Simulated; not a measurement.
# I2NAs5H3, r2SCAN: a self-consistent calculation at fixed positions

Program: an electronic-structure code (development build), plane waves with its own PAW datasets. The cell is a known structure type with other elements put in, at an estimated volume. It was generated, and needn't be a real material.

## Input

Lengths are in Å, energies in eV and positions fractional. Keys for the starting density, mixing and convergence are left out.

```yaml
crystal:
  lattice:
    - [-3.899365, 0.0, 3.550916]
    - [3.899365, 0.0, 3.550916]
    - [0.0, 9.749129, 3.550916]
  atoms:
    - { symbol: I, position: [0.02609, 0.02609, 0.65822] }
    - { symbol: I, position: [0.68431, 0.68431, 0.34178] }
    - { symbol: "N", position: [0.7865, 0.7865, 0.0] }
    - { symbol: As, position: [0.7396, 0.7396, 0.8684] }
    - { symbol: As, position: [0.608, 0.608, 0.1316] }
    - { symbol: As, position: [0.5213, 0.5213, 0.858] }
    - { symbol: As, position: [0.3793, 0.3793, 0.142] }
    - { symbol: H, position: [0.493913, 0.493913, 0.747531] }
    - { symbol: H, position: [0.241444, 0.241444, 0.252469] }
    - { symbol: As, position: [0.342, 0.342, 0.0] }
    - { symbol: H, position: [0.169305, 0.169305, 0.0] }
kpoints:
  mp_grid: { grid: [4, 4, 2], shift: [0.0, 0.0, 0.0] }
magnetization:
  spin_polarized: false
scf:
  occupations: { method: fermi_dirac }
  lower_state_search: "off"
hamiltonian:
  pseudopotentials: { kind: paw }
  xc: r2scan
basis:
  ecutwfc: 500
```

## Result

- Free energy: -39751.6616 eV per cell, -3613.7874 eV per atom (its zero depends on the PAW datasets)
- Energy extrapolated to zero smearing: -39751.5876 eV per cell
- Valence electrons: 117
- k-points at the start of the run: 14
- Spin: not polarised

Electrons near each atom are the smooth valence density's integral over a sphere (radii in Å: I 1.40, N 1.02, As 1.40, H 0.66). The spheres may overlap, only waves up to 11 Å⁻¹ are summed, and the values aren't ionic charges.

| Atom | Electrons |
|---|---|
| I 1 | 15.15 |
| I 2 | 15.15 |
| N 3 | 6.00 |
| As 4 | 18.46 |
| As 5 | 18.46 |
| As 6 | 20.39 |
| As 7 | 20.39 |
| H 8 | 0.97 |
| H 9 | 0.97 |
| As 10 | 20.58 |
| H 11 | 1.00 |

Long-wave Fourier components of the smooth valence density, as its integral over the cell times exp(-iG·r), in electrons:

| h k l | d, Å | Re | Im |
|---|---|---|---|
| 0 0 1 | 9.749 | 39.8 | 0.00 |
| 1 0 0 | 5.070 | -30.8 | 16.1 |
| 1 0 1 | 5.070 | -30.8 | 16.1 |
| 0 1 0 | 5.070 | -30.8 | 16.1 |
| 0 1 1 | 5.070 | -30.8 | 16.1 |
| 0 0 2 | 4.875 | -2.16 | 0.00 |
| 1 0 -1 | 4.085 | -28.5 | -20.5 |
| 0 1 2 | 4.085 | -28.5 | -20.5 |
| 0 1 -1 | 4.085 | -28.5 | -20.5 |
| 1 0 2 | 4.085 | -28.5 | -20.5 |
| 1 -1 0 | 3.899 | 88.4 | 0.00 |
| 1 -1 1 | 3.620 | 32.6 | 0.00 |
| 1 -1 -1 | 3.620 | 32.6 | 0.00 |
| 1 1 1 | 3.551 | -8.68 | 29.9 |

This state isn't known to be the ground state.
